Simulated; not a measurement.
# Pt2Ga3, PBE: a self-consistent calculation at fixed positions

Program: an electronic-structure code (development build), plane waves with its own PAW datasets. The cell matches entry 7221119 of the Crystallography Open Database, at 1.015 times its volume per atom.

## Input

Lengths are in Å, energies in eV and positions fractional. Keys for the starting density, mixing and convergence are left out.

```yaml
crystal:
  lattice:
    - [4.240989, 0.0, 0.0]
    - [-2.120495, 3.672807, 0.0]
    - [0.0, 0.0, 5.195714]
  atoms:
    - { symbol: Pt, position: [0.3333, 0.6667, 0.16] }
    - { symbol: Pt, position: [0.6667, 0.3333, 0.84] }
    - { symbol: Ga, position: [0.0, 0.0, 0.0] }
    - { symbol: Ga, position: [0.3333, 0.6667, 0.633] }
    - { symbol: Ga, position: [0.6667, 0.3333, 0.367] }
kpoints:
  mp_grid: { grid: [5, 5, 4], shift: [0.0, 0.0, 0.5] }
magnetization:
  spin_polarized: false
scf:
  occupations: { method: fermi_dirac }
  lower_state_search: "off"
hamiltonian:
  pseudopotentials: { kind: paw }
  xc: pbe
basis:
  ecutwfc: 420
```

## Result

- Free energy: -36397.9267 eV per cell, -7279.5853 eV per atom (its zero depends on the PAW datasets)
- Energy extrapolated to zero smearing: -36397.9083 eV per cell
- Valence electrons: 75
- k-points at the start of the run: 30
- Spin: not polarised

Electrons near each atom are the smooth valence density's integral over a sphere (radii in Å: Pt 1.40, Ga 1.40). The spheres may overlap, only waves up to 11 Å⁻¹ are summed, and the values aren't ionic charges.

| Atom | Electrons |
|---|---|
| Pt 1 | 17.27 |
| Pt 2 | 17.27 |
| Ga 3 | 12.37 |
| Ga 4 | 12.21 |
| Ga 5 | 12.21 |

Long-wave Fourier components of the smooth valence density, as its integral over the cell times exp(-iG·r), in electrons:

| h k l | d, Å | Re | Im |
|---|---|---|---|
| 0 0 1 | 5.196 | 12.2 | 0.00 |
| 0 1 0 | 3.673 | -12.7 | 0.00 |
| 1 0 0 | 3.673 | -12.7 | 0.00 |
| 1 -1 0 | 3.673 | -12.8 | 0.00 |
| 0 1 1 | 2.999 | 13.6 | 0.00 |
| 0 1 -1 | 2.999 | 5.05 | 0.00 |
| 1 0 1 | 2.999 | 5.05 | 0.00 |
| 1 0 -1 | 2.999 | 13.6 | 0.00 |
| 1 -1 1 | 2.999 | 13.6 | 0.00 |
| 1 -1 -1 | 2.999 | 5.05 | 0.00 |
| 0 0 2 | 2.598 | -1.35 | 0.00 |
| 0 1 2 | 2.121 | 34.4 | 0.00 |
| 0 1 -2 | 2.121 | -12.4 | 0.00 |
| 1 0 2 | 2.121 | -12.4 | 0.00 |

This state isn't known to be the ground state.
